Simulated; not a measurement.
# K3P3Na3, r2SCAN: a self-consistent calculation at fixed positions

Program: an electronic-structure code (development build), plane waves with its own PAW datasets. The cell is a known structure type with other elements put in, at an estimated volume. It was generated, and needn't be a real material.

## Input

Lengths are in Å, energies in eV and positions fractional. Keys for the starting density, mixing and convergence are left out.

```yaml
crystal:
  lattice:
    - [3.95393, 6.848406, 0.0]
    - [-3.95393, 6.848406, 0.0]
    - [0.0, 0.0, 4.657072]
  atoms:
    - { symbol: K, position: [0.58525, 0.41475, 0.5] }
    - { symbol: K, position: [0.41475, 0.0, 0.5] }
    - { symbol: K, position: [0.0, 0.58525, 0.5] }
    - { symbol: P, position: [0.33333, 0.33334, 0.0] }
    - { symbol: P, position: [0.66667, 0.66666, 0.0] }
    - { symbol: Na, position: [0.238, 0.762, 0.0] }
    - { symbol: Na, position: [0.762, 0.0, 0.0] }
    - { symbol: Na, position: [0.0, 0.238, 0.0] }
    - { symbol: P, position: [0.0, 0.0, 0.5] }
kpoints:
  mp_grid: { grid: [3, 3, 4], shift: [0.0, 0.0, 0.5] }
magnetization:
  spin_polarized: false
scf:
  occupations: { method: fermi_dirac, width: 0.0125 }
  lower_state_search: "off"
hamiltonian:
  pseudopotentials: { kind: paw }
  xc: r2scan
basis:
  ecutwfc: 500
```

## Result

- Free energy: -11372.3243 eV per cell, -1263.5916 eV per atom (its zero depends on the PAW datasets)
- Energy extrapolated to zero smearing: -11372.3179 eV per cell
- Valence electrons: 69
- k-points at the start of the run: 6
- Spin: not polarised

Electrons near each atom are the smooth valence density's integral over a sphere (radii in Å: K 1.40, P 1.39, Na 1.40). The spheres may overlap, only waves up to 11 Å⁻¹ are summed, and the values aren't ionic charges.

| Atom | Electrons |
|---|---|
| K 1 | 7.86 |
| K 2 | 7.86 |
| K 3 | 7.86 |
| P 4 | 4.14 |
| P 5 | 4.14 |
| Na 6 | 8.27 |
| Na 7 | 8.27 |
| Na 8 | 8.27 |
| P 9 | 4.25 |

Long-wave Fourier components of the smooth valence density, as its integral over the cell times exp(-iG·r), in electrons:

| h k l | d, Å | Re | Im |
|---|---|---|---|
| 0 1 0 | 6.848 | 3.96 | 0.00 |
| 1 1 0 | 6.848 | 3.96 | 0.00 |
| 1 0 0 | 6.848 | 3.96 | 0.00 |
| 0 0 1 | 4.657 | 6.13 | 0.00 |
| 1 2 0 | 3.954 | -5.03 | 1.73 |
| 1 -1 0 | 3.954 | -5.03 | 1.73 |
| 2 1 0 | 3.954 | -5.03 | -1.73 |
| 0 1 1 | 3.851 | 7.07 | 0.00 |
| 0 1 -1 | 3.851 | 7.07 | 0.00 |
| 1 0 1 | 3.851 | 7.07 | 0.00 |
| 1 0 -1 | 3.851 | 7.07 | 0.00 |
| 1 1 1 | 3.851 | 7.07 | 0.00 |
| 1 1 -1 | 3.851 | 7.07 | 0.00 |
| 0 2 0 | 3.424 | 4.30 | 0.00 |

This state isn't known to be the ground state.
